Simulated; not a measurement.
# O12B4Ba4Na4, LDA: a self-consistent calculation at fixed positions

Program: an electronic-structure code (development build), plane waves with its own PAW datasets. The cell is a crystal's, with a point defect. It was generated, and needn't be a real material.

## Input

Lengths are in Å, energies in eV and positions fractional. Keys for the starting density, mixing and convergence are left out.

```yaml
crystal:
  lattice:
    - [3.788209, 2.831081, 6.159161]
    - [4.782557, -2.823886, -0.02961]
    - [0.980359, 5.616528, -6.155918]
  atoms:
    - { symbol: O, position: [0.034301, 0.621738, 0.792814] }
    - { symbol: B, position: [0.548129, 0.122322, 0.28522] }
    - { symbol: B, position: [0.456738, 0.887418, 0.721563] }
    - { symbol: B, position: [0.980363, 0.371806, 0.214459] }
    - { symbol: O, position: [0.981623, 0.410458, 0.682351] }
    - { symbol: B, position: [0.527138, 0.878412, 0.184783] }
    - { symbol: O, position: [0.496695, 0.089811, 0.800087] }
    - { symbol: O, position: [0.9798, 0.607396, 0.310418] }
    - { symbol: Ba, position: [0.215875, 0.140508, 0.958139] }
    - { symbol: Ba, position: [0.710155, 0.62221, 0.456529] }
    - { symbol: Ba, position: [0.297399, 0.377628, 0.534995] }
    - { symbol: Ba, position: [0.793983, 0.856209, 0.036124] }
    - { symbol: O, position: [0.447777, 0.32822, 0.239583] }
    - { symbol: O, position: [0.937202, 0.844857, 0.735036] }
    - { symbol: O, position: [0.34485, 0.870221, 0.549496] }
    - { symbol: O, position: [0.839039, 0.362142, 0.057083] }
    - { symbol: O, position: [0.049493, 0.134244, 0.246565] }
    - { symbol: O, position: [0.554015, 0.645378, 0.76862] }
    - { symbol: O, position: [0.168165, 0.628795, 0.948299] }
    - { symbol: O, position: [0.646964, 0.133933, 0.44764] }
    - { symbol: Na, position: [0.243511, 0.749194, 0.255194] }
    - { symbol: Na, position: [0.74889, 0.24908, 0.746496] }
    - { symbol: Na, position: [0.01242, 0.004645, 0.488722] }
    - { symbol: Na, position: [0.51455, 0.508596, 0.005109] }
kpoints:
  mp_grid: { grid: [3, 4, 3], shift: [0.5, 0.0, 0.5] }
magnetization:
  spin_polarized: false
scf:
  occupations: { method: fermi_dirac, width: 0.0583 }
  lower_state_search: "off"
hamiltonian:
  pseudopotentials: { kind: paw }
  xc: lda
total_charge: -1
basis:
  ecutwfc: 420
```

## Result

- Free energy: -36246.7947 eV per cell, -1510.2831 eV per atom (its zero depends on the PAW datasets)
- Energy extrapolated to zero smearing: -36246.7519 eV per cell
- Valence electrons: 161
- k-points at the start of the run: 19
- Spin: not polarised

Electrons near each atom are the smooth valence density's integral over a sphere (radii in Å: O 0.95, B 1.15, Ba 1.40, Na 1.40). The spheres may overlap, only waves up to 11 Å⁻¹ are summed, and the values aren't ionic charges.

| Atom | Electrons |
|---|---|
| O 1 | 6.13 |
| B 2 | 5.53 |
| B 3 | 5.59 |
| B 4 | 5.22 |
| O 5 | 5.80 |
| B 6 | 3.12 |
| O 7 | 5.98 |
| O 8 | 5.84 |
| Ba 9 | 7.42 |
| Ba 10 | 7.43 |
| Ba 11 | 7.39 |
| Ba 12 | 7.47 |
| O 13 | 5.88 |
| O 14 | 5.73 |
| O 15 | 5.76 |
| O 16 | 5.75 |
| O 17 | 5.83 |
| O 18 | 5.75 |
| O 19 | 5.71 |
| O 20 | 5.82 |
| Na 21 | 8.48 |
| Na 22 | 8.44 |
| Na 23 | 8.39 |
| Na 24 | 8.58 |

Long-wave Fourier components of the smooth valence density, as its integral over the cell times exp(-iG·r), in electrons:

| h k l | d, Å | Re | Im |
|---|---|---|---|
| 0 0 1 | 7.917 | -0.37 | 4.23 |
| 1 0 0 | 7.336 | 4.75 | 1.41 |
| 1 0 -1 | 6.168 | 4.74 | 1.87 |
| 0 1 0 | 5.313 | -4.85 | 1.28 |
| 0 1 -1 | 4.841 | -9.84 | 1.57 |
| 1 0 1 | 4.835 | -11.6 | -0.36 |
| 1 1 -1 | 4.769 | 0.18 | 5.05 |
| 1 1 0 | 4.716 | 7.25 | 2.81 |
| 0 1 1 | 4.079 | -11.6 | -0.01 |
| 1 -1 0 | 3.983 | -7.32 | -6.37 |
| 0 0 2 | 3.958 | -7.29 | 3.62 |
| 1 0 -2 | 3.895 | -6.80 | -0.20 |
| 2 0 -1 | 3.682 | -0.22 | -5.60 |
| 2 0 0 | 3.668 | 16.0 | -1.23 |

This state isn't known to be the ground state.
